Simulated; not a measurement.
# Ni2V, r2SCAN: a self-consistent calculation at fixed positions

Program: an electronic-structure code (development build), plane waves with its own PAW datasets. The cell is a known structure type with other elements put in, at an estimated volume. It was generated, and needn't be a real material.

## Input

Lengths are in Å, energies in eV and positions fractional. Keys for the starting density, mixing and convergence are left out.

```yaml
crystal:
  lattice:
    - [0.0, 3.094204, 0.0]
    - [3.094204, 0.0, 0.0]
    - [1.547102, 1.547102, -3.877566]
  atoms:
    - { symbol: Ni, position: [0.333, 0.333, 0.334] }
    - { symbol: Ni, position: [0.667, 0.667, 0.666] }
    - { symbol: V, position: [0.0, 0.0, 0.0] }
kpoints:
  mp_grid: { grid: [6, 6, 5], shift: [0.0, 0.0, 0.5] }
magnetization:
  spin_polarized: false
scf:
  occupations: { method: fermi_dirac }
  lower_state_search: "off"
hamiltonian:
  pseudopotentials: { kind: paw }
  xc: r2scan
basis:
  ecutwfc: 500
```

## Result

- Free energy: -14608.0709 eV per cell, -4869.3570 eV per atom (its zero depends on the PAW datasets)
- Energy extrapolated to zero smearing: -14608.0387 eV per cell
- Valence electrons: 49
- k-points at the start of the run: 55
- Spin: not polarised

Electrons near each atom are the smooth valence density's integral over a sphere (radii in Å: Ni 1.38, V 1.40). The spheres may overlap, only waves up to 11 Å⁻¹ are summed, and the values aren't ionic charges.

| Atom | Electrons |
|---|---|
| Ni 1 | 17.87 |
| Ni 2 | 17.87 |
| V 3 | 12.20 |

Long-wave Fourier components of the smooth valence density, as the integral over the cell of the density times exp(-iG·r), in electrons:

| h k l | d, Å | Re | Im |
|---|---|---|---|
| 0 0 1 | 3.878 | -5.48 | 0.00 |
| 0 1 0 | 2.874 | -5.30 | 0.00 |
| 0 1 1 | 2.874 | -5.30 | 0.00 |
| 1 0 0 | 2.874 | -5.30 | 0.00 |
| 1 0 1 | 2.874 | -5.30 | 0.00 |
| 1 1 1 | 2.188 | 28.7 | 0.00 |
| 1 -1 0 | 2.188 | 28.7 | 0.00 |
| 0 1 2 | 1.984 | 26.3 | 0.00 |
| 0 1 -1 | 1.984 | 26.3 | 0.00 |
| 1 0 2 | 1.984 | 26.3 | 0.00 |
| 1 0 -1 | 1.984 | 26.3 | 0.00 |
| 0 0 2 | 1.939 | -4.72 | 0.00 |
| 1 1 0 | 1.905 | -4.76 | 0.00 |
| 1 1 2 | 1.905 | -4.76 | 0.00 |

This state isn't known to be the ground state. Spin polarisation was switched off, and a magnetic state may lie much lower.
